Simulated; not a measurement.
# Lu2Al8Co2, a composed functional: a self-consistent calculation at fixed positions

Program: an electronic-structure code (development build), plane waves with its own PAW datasets. The cell is a known structure type with other elements put in, then strained and with its atoms displaced. It was generated, and needn't be a real material.

## Input

Lengths are in Å, energies in eV and positions fractional. Keys for the starting density, mixing and convergence are left out.

```yaml
crystal:
  lattice:
    - [7.582771, 0.005373, 0.039992]
    - [0.002848, 3.865655, -0.12344]
    - [0.036471, -0.212376, 7.271575]
  atoms:
    - { symbol: Lu, position: [0.263471, 0.965616, 0.393381] }
    - { symbol: Lu, position: [0.772206, 0.0106, 0.571035] }
    - { symbol: Al, position: [0.006135, 0.972174, 0.002405] }
    - { symbol: Al, position: [0.508604, 0.988704, 0.982506] }
    - { symbol: Al, position: [0.199348, 0.485529, 0.065019] }
    - { symbol: Al, position: [0.768532, 0.538369, 0.97673] }
    - { symbol: Co, position: [0.252964, 0.085178, 0.817302] }
    - { symbol: Co, position: [0.733562, 0.939051, 0.162374] }
    - { symbol: Al, position: [0.057634, 0.511744, 0.710475] }
    - { symbol: Al, position: [0.468199, 0.523082, 0.712456] }
    - { symbol: Al, position: [0.539492, 0.477968, 0.294986] }
    - { symbol: Al, position: [0.936225, 0.478717, 0.272903] }
kpoints:
  mp_grid: { grid: [3, 5, 3], shift: [0.5, 0.5, 0.0] }
magnetization:
  spin_polarized: false
scf:
  occupations: { method: cold, width: 0.0196 }
  lower_state_search: "off"
hamiltonian:
  pseudopotentials: { kind: paw }
  xc: { exchange: r2scan, correlation: pbe }
basis:
  ecutwfc: 500
```

## Result

- Free energy: -44069.5666 eV per cell, -3672.4639 eV per atom (its zero depends on the PAW datasets)
- Energy extrapolated to zero smearing: -44069.5666 eV per cell
- Valence electrons: 108
- k-points at the start of the run: 23
- Spin: not polarised

Electrons near each atom are the smooth valence density's integral over a sphere (radii in Å: Lu 1.40, Al 1.40, Co 1.39). The spheres may overlap, only waves up to 11 Å⁻¹ are summed, and the values aren't ionic charges.

| Atom | Electrons |
|---|---|
| Lu 1 | 22.77 |
| Lu 2 | 22.74 |
| Al 3 | 2.57 |
| Al 4 | 2.44 |
| Al 5 | 2.41 |
| Al 6 | 2.74 |
| Co 7 | 16.99 |
| Co 8 | 17.31 |
| Al 9 | 2.11 |
| Al 10 | 2.05 |
| Al 11 | 2.11 |
| Al 12 | 2.28 |

Long-wave Fourier components of the smooth valence density, as its integral over the cell times exp(-iG·r), in electrons:

| h k l | d, Å | Re | Im |
|---|---|---|---|
| 1 0 0 | 7.582 | 0.10 | 0.10 |
| 0 0 1 | 7.261 | -16.9 | -3.81 |
| 1 0 1 | 5.271 | 4.47 | 2.58 |
| 1 0 -1 | 5.217 | -6.86 | -3.53 |
| 0 1 0 | 3.860 | 59.1 | 1.40 |
| 2 0 0 | 3.791 | -61.7 | 5.56 |
| 0 0 2 | 3.630 | 0.84 | 1.30 |
| 0 1 -1 | 3.498 | -31.9 | 1.26 |
| 1 1 0 | 3.443 | -7.93 | 0.20 |
| 1 -1 0 | 3.438 | 6.26 | 1.93 |
| 2 0 1 | 3.375 | 14.3 | -5.73 |
| 2 0 -1 | 3.346 | 19.9 | -11.4 |
| 0 1 1 | 3.325 | -5.11 | -4.81 |
| 1 0 2 | 3.288 | 54.3 | 7.15 |

This state isn't known to be the ground state.
